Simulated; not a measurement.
# Cs3F6Tb, r2SCAN: a self-consistent calculation at fixed positions

Program: an electronic-structure code (development build), plane waves with its own PAW datasets. The cell is strained, with displaced atoms. It was generated, and needn't be a real material.

## Input

Lengths are in Å, energies in eV and positions fractional. Keys for the starting density, mixing and convergence are left out.

```yaml
crystal:
  lattice:
    - [-0.008252, 4.810138, 4.785295]
    - [5.088597, -0.234842, 5.011885]
    - [4.814532, 4.762664, 0.039222]
  atoms:
    - { symbol: Cs, position: [0.243504, 0.254413, 0.250928] }
    - { symbol: Cs, position: [0.760751, 0.744132, 0.744776] }
    - { symbol: Cs, position: [0.497843, 0.501652, 0.50003] }
    - { symbol: F, position: [0.802272, 0.198262, 0.197518] }
    - { symbol: F, position: [0.198466, 0.793365, 0.201408] }
    - { symbol: F, position: [0.202571, 0.801573, 0.8012] }
    - { symbol: F, position: [0.793231, 0.198254, 0.801539] }
    - { symbol: F, position: [0.198023, 0.199039, 0.796053] }
    - { symbol: F, position: [0.802145, 0.799169, 0.202639] }
    - { symbol: Tb, position: [0.999999, 0.993579, 0.004017] }
kpoints:
  mp_grid: { grid: [3, 3, 3], shift: [0.5, 0.5, 0.0] }
magnetization:
  spin_polarized: false
scf:
  occupations: { method: fermi_dirac }
  lower_state_search: standard
hamiltonian:
  pseudopotentials: { kind: paw }
  xc: r2scan
basis:
  ecutwfc: 500
```

## Result

- Free energy: -31881.4398 eV per cell, -3188.1440 eV per atom (its zero depends on the PAW datasets)
- Energy extrapolated to zero smearing: -31881.4394 eV per cell
- Valence electrons: 88
- k-points at the start of the run: 14
- Spin: not polarised

Electrons near each atom are the smooth valence density's integral over a sphere (radii in Å: Cs 1.40, F 0.96, Tb 1.40). The spheres may overlap, only waves up to 11 Å⁻¹ are summed, and the values aren't ionic charges.

| Atom | Electrons |
|---|---|
| Cs 1 | 6.66 |
| Cs 2 | 6.66 |
| Cs 3 | 6.71 |
| F 4 | 6.80 |
| F 5 | 6.81 |
| F 6 | 6.81 |
| F 7 | 6.79 |
| F 8 | 6.80 |
| F 9 | 6.83 |
| Tb 10 | 18.17 |

Long-wave Fourier components of the smooth valence density, as its integral over the cell times exp(-iG·r), in electrons:

| h k l | d, Å | Re | Im |
|---|---|---|---|
| 0 1 0 | 5.955 | 21.7 | 0.80 |
| 1 0 0 | 5.600 | 22.7 | -0.05 |
| 1 1 1 | 5.589 | 22.7 | 0.39 |
| 0 0 1 | 5.532 | 21.6 | -0.38 |
| 0 1 1 | 4.944 | 25.5 | 0.27 |
| 1 0 1 | 4.895 | 25.2 | -0.58 |
| 1 1 0 | 4.871 | 25.4 | 1.16 |
| 1 -1 0 | 3.580 | 17.5 | -0.48 |
| 1 2 1 | 3.565 | 18.1 | 1.56 |
| 0 1 -1 | 3.517 | 17.1 | 0.31 |
| 2 1 1 | 3.393 | 16.8 | -0.88 |
| 1 1 2 | 3.386 | 16.7 | -0.08 |
| 1 0 -1 | 3.383 | 16.5 | 0.82 |
| 0 2 1 | 3.078 | 6.73 | 0.88 |

This state isn't known to be the ground state.
